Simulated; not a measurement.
# Sc2Ag2, revPBE: a self-consistent calculation at fixed positions

Program: an electronic-structure code (development build), plane waves with its own PAW datasets. The cell is disordered. It was generated, and needn't be a real material.

## Input

Lengths are in Å, energies in eV and positions fractional. Keys for the starting density, mixing and convergence are left out.

```yaml
crystal:
  lattice:
    - [3.982806, -0.282501, 0.150418]
    - [1.132659, 4.215234, 0.054197]
    - [-0.821486, -0.782702, 5.084875]
  atoms:
    - { symbol: Sc, position: [0.608729, 0.560338, 0.554577] }
    - { symbol: Sc, position: [0.202024, 0.155155, 0.737874] }
    - { symbol: Ag, position: [0.347351, 0.695487, 0.06426] }
    - { symbol: Ag, position: [0.767139, 0.111773, 0.113192] }
kpoints:
  mp_grid: { grid: [5, 4, 4], shift: [0.5, 0.0, 0.5] }
magnetization:
  spin_polarized: false
scf:
  occupations: { method: fermi_dirac, width: 0.0172 }
  lower_state_search: "off"
hamiltonian:
  pseudopotentials: { kind: paw }
  xc: revpbe
basis:
  ecutwfc: 420
```

## Result

- Free energy: -19468.9773 eV per cell, -4867.2443 eV per atom (its zero depends on the PAW datasets)
- Energy extrapolated to zero smearing: -19468.9748 eV per cell
- Valence electrons: 60
- k-points at the start of the run: 40
- Spin: not polarised

Electrons near each atom are the smooth valence density's integral over a sphere (radii in Å: Sc 1.40, Ag 1.40). The spheres may overlap, only waves up to 11 Å⁻¹ are summed, and the values aren't ionic charges.

| Atom | Electrons |
|---|---|
| Sc 1 | 9.53 |
| Sc 2 | 9.59 |
| Ag 3 | 18.22 |
| Ag 4 | 18.15 |

Long-wave Fourier components of the smooth valence density, as its integral over the cell times exp(-iG·r), in electrons:

| h k l | d, Å | Re | Im |
|---|---|---|---|
| 0 0 1 | 5.114 | 18.5 | -5.39 |
| 0 1 0 | 4.232 | 3.61 | 0.87 |
| 1 0 0 | 3.910 | -10.5 | 0.15 |
| 0 1 -1 | 3.545 | 5.46 | 6.61 |
| 1 0 -1 | 3.232 | -10.5 | -5.76 |
| 1 1 0 | 3.162 | 21.2 | -5.22 |
| 0 1 1 | 3.035 | 12.4 | -0.12 |
| 1 0 1 | 2.994 | 7.52 | -1.12 |
| 1 1 -1 | 2.938 | 4.38 | 22.2 |
| 1 -1 0 | 2.649 | -2.38 | 15.4 |
| 0 0 2 | 2.557 | 8.00 | -23.0 |
| 1 1 1 | 2.495 | 22.6 | -3.88 |
| 1 -1 1 | 2.396 | -3.93 | 28.3 |
| 0 1 -2 | 2.358 | -8.58 | 13.8 |

This state isn't known to be the ground state.
